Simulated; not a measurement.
# Tl3Pd3Gd3, r2SCAN: a self-consistent calculation at fixed positions

Program: an electronic-structure code (development build), plane waves with its own PAW datasets. The cell is strained, with displaced atoms. It was generated, and needn't be a real material.

## Input

Lengths are in Å, energies in eV and positions fractional. Keys for the starting density, mixing and convergence are left out.

```yaml
crystal:
  lattice:
    - [3.953664, 6.817632, 0.059108]
    - [-3.858482, 6.762679, 0.074599]
    - [-0.007594, 0.037843, 3.938029]
  atoms:
    - { symbol: Tl, position: [0.266202, 0.74776, 0.047856] }
    - { symbol: Tl, position: [0.734774, 0.996393, 0.00275] }
    - { symbol: Tl, position: [0.020885, 0.245338, 0.956607] }
    - { symbol: Pd, position: [0.009409, 0.991618, 0.479238] }
    - { symbol: Pd, position: [0.334844, 0.350741, 0.99243] }
    - { symbol: Pd, position: [0.685844, 0.65838, 0.993352] }
    - { symbol: Gd, position: [0.567062, 0.43497, 0.468426] }
    - { symbol: Gd, position: [0.422148, 0.997954, 0.477335] }
    - { symbol: Gd, position: [0.023867, 0.54938, 0.514618] }
kpoints:
  mp_grid: { grid: [3, 3, 5], shift: [0.0, 0.0, 0.0] }
magnetization:
  spin_polarized: false
scf:
  occupations: { method: fermi_dirac }
  lower_state_search: standard
hamiltonian:
  pseudopotentials: { kind: paw }
  xc: r2scan
basis:
  ecutwfc: 500
```

## Result

- Free energy: -83353.4375 eV per cell, -9261.4931 eV per atom (its zero depends on the PAW datasets)
- Energy extrapolated to zero smearing: -83353.2150 eV per cell
- Valence electrons: 147
- k-points at the start of the run: 23
- Spin: not polarised

Electrons near each atom are the smooth valence density's integral over a sphere (radii in Å: Tl 1.40, Pd 1.40, Gd 1.40). The spheres may overlap, only waves up to 11 Å⁻¹ are summed, and the values aren't ionic charges.

| Atom | Electrons |
|---|---|
| Tl 1 | 11.50 |
| Tl 2 | 11.40 |
| Tl 3 | 11.46 |
| Pd 4 | 17.34 |
| Pd 5 | 17.41 |
| Pd 6 | 17.34 |
| Gd 7 | 15.85 |
| Gd 8 | 15.83 |
| Gd 9 | 15.87 |

Long-wave Fourier components of the smooth valence density, as its integral over the cell times exp(-iG·r), in electrons:

| h k l | d, Å | Re | Im |
|---|---|---|---|
| 1 0 0 | 6.812 | -2.15 | -4.82 |
| 1 1 0 | 6.789 | -2.64 | -0.45 |
| 0 1 0 | 6.730 | -4.54 | 0.42 |
| 2 1 0 | 3.940 | 14.0 | -1.15 |
| 0 0 1 | 3.937 | 2.01 | -4.13 |
| 1 -1 0 | 3.906 | 18.0 | -1.25 |
| 1 2 0 | 3.892 | 18.2 | -4.59 |
| 1 1 1 | 3.435 | -9.55 | -5.21 |
| 0 1 1 | 3.418 | -6.01 | -2.23 |
| 1 0 1 | 3.418 | -10.9 | 8.15 |
| 2 0 0 | 3.406 | 15.2 | -3.96 |
| 1 0 -1 | 3.400 | -7.56 | -1.43 |
| 2 2 0 | 3.394 | 16.4 | 1.08 |
| 0 1 -1 | 3.379 | -12.7 | 3.64 |

This state isn't known to be the ground state.
